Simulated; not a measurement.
# K4O6Pb4P4H12, r2SCAN: a self-consistent calculation at fixed positions

Program: an electronic-structure code (development build), plane waves with its own PAW datasets. The cell is a stack of two films. It was generated, and needn't be a real material.

## Input

Lengths are in Å, energies in eV and positions fractional. Keys for the starting density, mixing and convergence are left out.

```yaml
crystal:
  lattice:
    - [6.58809, 0.114179, 0.10083]
    - [-1.066538, 6.411165, 0.057972]
    - [0.191708, 0.149048, 12.626262]
  atoms:
    - { symbol: K, position: [0.687679, 0.075123, 0.337289] }
    - { symbol: K, position: [0.112023, 0.557094, 0.325989] }
    - { symbol: K, position: [0.917765, 0.769586, 0.063824] }
    - { symbol: K, position: [0.439648, 0.337755, 0.048557] }
    - { symbol: O, position: [0.187033, 0.534107, 0.085617] }
    - { symbol: O, position: [0.896538, 0.837176, 0.302771] }
    - { symbol: O, position: [0.071827, 0.221541, 0.461332] }
    - { symbol: O, position: [0.74435, 0.389093, 0.192401] }
    - { symbol: O, position: [0.77416, 0.45822, 0.473526] }
    - { symbol: O, position: [0.293601, 0.914288, 0.439007] }
    - { symbol: Pb, position: [0.420698, 0.825505, 0.076267] }
    - { symbol: Pb, position: [0.669233, 0.572357, 0.319421] }
    - { symbol: Pb, position: [0.931658, 0.304908, 0.066292] }
    - { symbol: Pb, position: [0.17419, 0.062418, 0.319381] }
    - { symbol: P, position: [0.338183, 0.151221, 0.889815] }
    - { symbol: P, position: [0.341087, 0.645808, 0.67289] }
    - { symbol: P, position: [0.828206, 0.629381, 0.883946] }
    - { symbol: P, position: [0.845531, 0.150352, 0.6757] }
    - { symbol: H, position: [0.270602, 0.384768, 0.786431] }
    - { symbol: H, position: [0.093991, 0.588102, 0.557624] }
    - { symbol: H, position: [0.910673, 0.404854, 0.77753] }
    - { symbol: H, position: [0.102323, 0.221607, 0.563185] }
    - { symbol: H, position: [0.100766, 0.075171, 0.561223] }
    - { symbol: H, position: [0.578956, 0.880464, 0.650887] }
    - { symbol: H, position: [0.093789, 0.69198, 0.564777] }
    - { symbol: H, position: [0.590461, 0.895474, 0.921095] }
    - { symbol: H, position: [0.399078, 0.392631, 0.783872] }
    - { symbol: H, position: [0.58561, 0.893403, 0.869035] }
    - { symbol: H, position: [0.768657, 0.386348, 0.77753] }
    - { symbol: H, position: [0.593242, 0.883627, 0.703397] }
kpoints:
  mp_grid: { grid: [3, 3, 2], shift: [0.0, 0.5, 0.5] }
magnetization:
  spin_polarized: false
scf:
  occupations: { method: methfessel_paxton, width: 0.0105 }
  lower_state_search: "off"
hamiltonian:
  pseudopotentials: { kind: paw }
  xc: r2scan
basis:
  ecutwfc: 500
```

## Result

- Free energy: -60467.1276 eV per cell, -2015.5709 eV per atom (its zero depends on the PAW datasets)
- Energy extrapolated to zero smearing: -60467.1277 eV per cell
- Valence electrons: 160
- k-points at the start of the run: 9
- Spin: not polarised

Electrons near each atom are the smooth valence density's integral over a sphere (radii in Å: K 1.40, O 0.95, Pb 1.40, P 1.39, H 0.66). The spheres may overlap, only waves up to 11 Å⁻¹ are summed, and the values aren't ionic charges.

| Atom | Electrons |
|---|---|
| K 1 | 7.97 |
| K 2 | 7.93 |
| K 3 | 8.02 |
| K 4 | 8.12 |
| O 5 | 5.68 |
| O 6 | 5.72 |
| O 7 | 5.55 |
| O 8 | 5.69 |
| O 9 | 5.39 |
| O 10 | 5.55 |
| Pb 11 | 11.93 |
| Pb 12 | 12.16 |
| Pb 13 | 12.11 |
| Pb 14 | 12.22 |
| P 15 | 4.10 |
| P 16 | 3.80 |
| P 17 | 4.09 |
| P 18 | 3.87 |
| H 19 | 0.68 |
| H 20 | 0.84 |
| H 21 | 0.62 |
| H 22 | 0.66 |
| H 23 | 0.54 |
| H 24 | 0.84 |
| H 25 | 0.84 |
| H 26 | 0.91 |
| H 27 | 0.68 |
| H 28 | 0.86 |
| H 29 | 0.61 |
| H 30 | 0.84 |

Long-wave Fourier components of the smooth valence density, as its integral over the cell times exp(-iG·r), in electrons:

| h k l | d, Å | Re | Im |
|---|---|---|---|
| 0 0 1 | 12.619 | 9.13 | -52.8 |
| 1 0 0 | 6.515 | 13.3 | 3.66 |
| 0 1 0 | 6.427 | -9.08 | -1.63 |
| 0 0 2 | 6.310 | 7.22 | 7.02 |
| 1 0 1 | 5.870 | -3.31 | -10.0 |
| 0 1 1 | 5.781 | -6.27 | 4.04 |
| 1 0 -1 | 5.711 | -13.0 | 8.75 |
| 0 1 -1 | 5.675 | -12.7 | -0.23 |
| 1 -1 0 | 4.955 | -6.80 | -5.94 |
| 1 -1 1 | 4.625 | -18.0 | 4.03 |
| 1 0 2 | 4.611 | -1.05 | -9.71 |
| 1 -1 -1 | 4.600 | 4.88 | 6.94 |
| 0 1 2 | 4.555 | -2.19 | 6.10 |
| 1 0 -2 | 4.458 | 5.02 | -13.1 |

This state isn't known to be the ground state.
